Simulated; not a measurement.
# CdCH3Cl5, a composed functional: a self-consistent calculation at fixed positions

Program: an electronic-structure code (development build), plane waves with its own PAW datasets. The system is an isolated atom, molecule or cluster in a periodic box.

## Input

Lengths are in Å, energies in eV and positions fractional. Keys for the starting density, mixing and convergence are left out.

```yaml
crystal:
  lattice:
    - [13.675826, 0.0, 0.0]
    - [0.0, 13.251002, 0.0]
    - [0.0, 0.0, 14.051241]
  atoms:
    - { symbol: Cd, position: [0.502746457, 0.493434484, 0.52394221], spin: 0.2857 }
    - { symbol: C, position: [0.49337297, 0.587969048, 0.391486476], spin: 0.2857 }
    - { symbol: H, position: [0.424580565, 0.631506073, 0.398067532] }
    - { symbol: H, position: [0.554769311, 0.640168189, 0.388363895] }
    - { symbol: H, position: [0.500188081, 0.542776323, 0.334261] }
    - { symbol: Cl, position: [0.429978166, 0.359831811, 0.441717541], spin: 0.2857 }
    - { symbol: Cl, position: [0.513928651, 0.393631755, 0.665739], spin: 0.2857 }
    - { symbol: Cl, position: [0.576231889, 0.628608092, 0.615596403], spin: 0.2857 }
    - { symbol: Cl, position: [0.341646964, 0.553645276, 0.568220528], spin: 0.2857 }
    - { symbol: Cl, position: [0.658353036, 0.43723652, 0.480311525], spin: 0.2857 }
kpoints:
  mp_grid: { grid: [1, 1, 1], shift: [0.0, 0.0, 0.0] }
magnetization:
  spin_polarized: true
scf:
  occupations: { method: methfessel_paxton, width: 0.1243 }
hamiltonian:
  pseudopotentials: { kind: paw }
  xc: { exchange: { b88: 0.4, rpbe: 0.6 }, correlation: lyp }
basis:
  ecutwfc: 420
```

## Result

- Free energy: -13985.2567 eV per cell, -1398.5257 eV per atom (its zero depends on the PAW datasets)
- Energy extrapolated to zero smearing: -13985.2491 eV per cell
- Valence electrons: 62
- k-points at the start of the run: 1
- Spin: collinear
- Total spin moment of the cell: about 2.0 μB

Electrons near each atom are the smooth valence density's integral over a sphere (radii in Å: Cd 1.40, C 1.06, H 0.66, Cl 1.28). The spheres may overlap, only waves up to 11 Å⁻¹ are summed, and the values aren't ionic charges. The spin moments are the program's own, from other spheres that don't overlap.

| Atom | Electrons | Spin moment, μB |
|---|---|---|
| Cd 1 | 19.07 | 0.12 |
| C 2 | 4.30 | -0.02 |
| H 3 | 0.84 | 0.00 |
| H 4 | 0.87 | 0.00 |
| H 5 | 0.98 | 0.00 |
| Cl 6 | 6.08 | 0.31 |
| Cl 7 | 6.05 | 0.27 |
| Cl 8 | 6.04 | 0.36 |
| Cl 9 | 6.05 | 0.32 |
| Cl 10 | 6.09 | 0.28 |

Long-wave Fourier components of the smooth valence density, as its integral over the cell times exp(-iG·r), in electrons:

| h k l | d, Å | Re | Im |
|---|---|---|---|
| 0 0 1 | 14.051 | -52.0 | 8.56 |
| 1 0 0 | 13.676 | -52.3 | 0.89 |
| 0 1 0 | 13.251 | -51.8 | -2.09 |
| 1 0 1 | 9.800 | 42.8 | -7.67 |
| 1 0 -1 | 9.800 | 44.2 | 6.66 |
| 0 1 1 | 9.640 | 43.9 | -5.32 |
| 0 1 -1 | 9.640 | 44.4 | 8.99 |
| 1 1 0 | 9.517 | 43.7 | 1.22 |
| 1 -1 0 | 9.517 | 43.5 | -2.71 |
| 1 1 1 | 7.879 | -38.2 | 5.01 |
| 1 1 -1 | 7.879 | -36.4 | -6.98 |
| 1 -1 1 | 7.879 | -36.0 | 8.02 |
| 1 -1 -1 | 7.879 | -37.0 | -3.79 |
| 0 0 2 | 7.026 | 30.4 | -9.99 |

This state isn't known to be the ground state.
